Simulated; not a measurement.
# S4Cs2Pd3, PBE: a self-consistent calculation at fixed positions

Program: an electronic-structure code (development build), plane waves with its own PAW datasets. The cell is strained, with displaced atoms. It was generated, and needn't be a real material.

## Input

Lengths are in Å, energies in eV and positions fractional. Keys for the starting density, mixing and convergence are left out.

```yaml
crystal:
  lattice:
    - [3.170605, -0.013836, 5.331161]
    - [3.153955, -7.136603, 0.02886]
    - [3.158541, 0.023341, -5.322539]
  atoms:
    - { symbol: S, position: [0.579157, 0.218584, 0.229599] }
    - { symbol: S, position: [0.238468, 0.210794, 0.570343] }
    - { symbol: S, position: [0.442447, 0.796102, 0.777219] }
    - { symbol: S, position: [0.759137, 0.787139, 0.424465] }
    - { symbol: Cs, position: [0.165067, 0.659327, 0.176054] }
    - { symbol: Cs, position: [0.846875, 0.321348, 0.843825] }
    - { symbol: Pd, position: [0.483657, 0.024606, 0.484374] }
    - { symbol: Pd, position: [0.006376, 0.989737, 0.512919] }
    - { symbol: Pd, position: [0.482259, 0.990815, 0.992054] }
kpoints:
  mp_grid: { grid: [4, 3, 4], shift: [0.5, 0.0, 0.0] }
magnetization:
  spin_polarized: false
scf:
  occupations: { method: fermi_dirac }
  lower_state_search: "off"
hamiltonian:
  pseudopotentials: { kind: paw }
  xc: pbe
basis:
  ecutwfc: 420
```

## Result

- Free energy: -35874.7880 eV per cell, -3986.0876 eV per atom (its zero depends on the PAW datasets)
- Energy extrapolated to zero smearing: -35874.7867 eV per cell
- Valence electrons: 96
- k-points at the start of the run: 24
- Spin: not polarised

Electrons near each atom are the smooth valence density's integral over a sphere (radii in Å: S 1.32, Cs 1.40, Pd 1.40). The spheres may overlap, only waves up to 11 Å⁻¹ are summed, and the values aren't ionic charges.

| Atom | Electrons |
|---|---|
| S 1 | 5.39 |
| S 2 | 5.53 |
| S 3 | 5.54 |
| S 4 | 5.40 |
| Cs 5 | 6.69 |
| Cs 6 | 6.69 |
| Pd 7 | 17.55 |
| Pd 8 | 17.46 |
| Pd 9 | 17.61 |

Long-wave Fourier components of the smooth valence density, as the integral over the cell of the density times exp(-iG·r), in electrons:

| h k l | d, Å | Re | Im |
|---|---|---|---|
| 0 1 0 | 7.141 | 47.4 | -1.06 |
| 1 0 -1 | 5.327 | -13.1 | -0.97 |
| 1 1 0 | 5.091 | -16.5 | -1.58 |
| 0 0 1 | 5.090 | -16.1 | -0.05 |
| 1 0 0 | 5.088 | -16.4 | -3.53 |
| 0 1 1 | 5.070 | -15.8 | 3.34 |
| 1 1 -1 | 4.284 | -21.2 | -5.14 |
| 1 -1 -1 | 4.256 | -21.0 | 2.84 |
| 0 1 -1 | 3.592 | -18.1 | 0.35 |
| 1 2 0 | 3.586 | -17.4 | -0.93 |
| 1 -1 0 | 3.583 | -18.2 | -4.58 |
| 0 2 0 | 3.571 | 22.3 | -0.82 |
| 0 2 1 | 3.571 | -18.1 | 4.47 |
| 1 1 1 | 3.165 | 5.98 | -2.26 |

This state isn't known to be the ground state.
